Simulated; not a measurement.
# Rh3Ce, PBE +U: a self-consistent calculation at fixed positions

Program: an electronic-structure code (development build), plane waves with its own PAW datasets. The cell is strained, with displaced atoms. It was generated, and needn't be a real material.

## Input

Lengths are in Å, energies in eV and positions fractional. Keys for the starting density, mixing and convergence are left out.

```yaml
crystal:
  lattice:
    - [4.023727, 0.028975, -0.019271]
    - [0.028975, 3.988219, 0.025119]
    - [-0.019271, 0.025119, 3.936895]
  atoms:
    - { symbol: Rh, position: [0.968238, 0.521157, 0.506957], spin: 1.0 }
    - { symbol: Rh, position: [0.464063, 0.991257, 0.521178], spin: -1.0 }
    - { symbol: Rh, position: [0.468317, 0.476592, 0.002968], spin: 1.0 }
    - { symbol: Ce, position: [0.995284, 0.003118, 0.019709], spin: -1.0 }
kpoints:
  mp_grid: { grid: [5, 5, 5], shift: [0.5, 0.5, 0.0] }
magnetization:
  spin_polarized: true
scf:
  occupations: { method: fermi_dirac }
hamiltonian:
  pseudopotentials: { kind: paw }
  xc: pbe
  hubbard:
    projectors: all-electron-ortho-atomic
    sites: [{ species: Ce, l: f, u_eff: 6.35 }]
basis:
  ecutwfc: 420
```

## Result

- Free energy: -25783.8534 eV per cell, -6445.9634 eV per atom (its zero depends on the PAW datasets)
- Energy extrapolated to zero smearing: -25783.7882 eV per cell
- Valence electrons: 63
- k-points at the start of the run: 63
- Spin: collinear
- Total spin moment of the cell: about -0.7 μB

Electrons near each atom are the smooth valence density's integral over a sphere (radii in Å: Rh 1.40, Ce 1.40). The spheres may overlap, only waves up to 11 Å⁻¹ are summed, and the values aren't ionic charges. The spin moments are the program's own, from other spheres that don't overlap.

| Atom | Electrons | Spin moment, μB |
|---|---|---|
| Rh 1 | 16.44 | 0.09 |
| Rh 2 | 16.45 | 0.04 |
| Rh 3 | 16.43 | 0.08 |
| Ce 4 | 9.84 | -0.88 |

Eigenvalues of the Hubbard occupation matrices (spin up; spin down):

- Ce 4 4f: 0.01 0.01 0.01 0.02 0.02 0.02 0.02; 0.01 0.01 0.01 0.02 0.02 0.02 0.91

Long-wave Fourier components of the smooth valence density, as its integral over the cell times exp(-iG·r), in electrons:

| h k l | d, Å | Re | Im |
|---|---|---|---|
| 1 0 0 | 4.023 | -5.79 | -2.72 |
| 0 1 0 | 3.988 | -5.90 | 0.40 |
| 0 0 1 | 3.937 | -6.06 | 1.20 |
| 1 1 0 | 2.853 | -6.23 | 0.00 |
| 1 0 -1 | 2.828 | -6.20 | -0.44 |
| 0 1 1 | 2.820 | -6.11 | -2.89 |
| 1 -1 0 | 2.812 | -5.35 | -4.32 |
| 1 0 1 | 2.800 | -5.80 | -2.83 |
| 0 1 -1 | 2.784 | -5.76 | -4.02 |
| 1 1 1 | 2.312 | 26.5 | 3.74 |
| 1 1 -1 | 2.308 | 25.7 | 7.42 |
| 1 -1 -1 | 2.305 | 25.9 | 6.44 |
| 1 -1 1 | 2.271 | 26.0 | 2.67 |
| 2 0 0 | 2.012 | 20.0 | 8.26 |

This state isn't known to be the ground state. An open f shell has many self-consistent states, and a run often ends in a higher one.
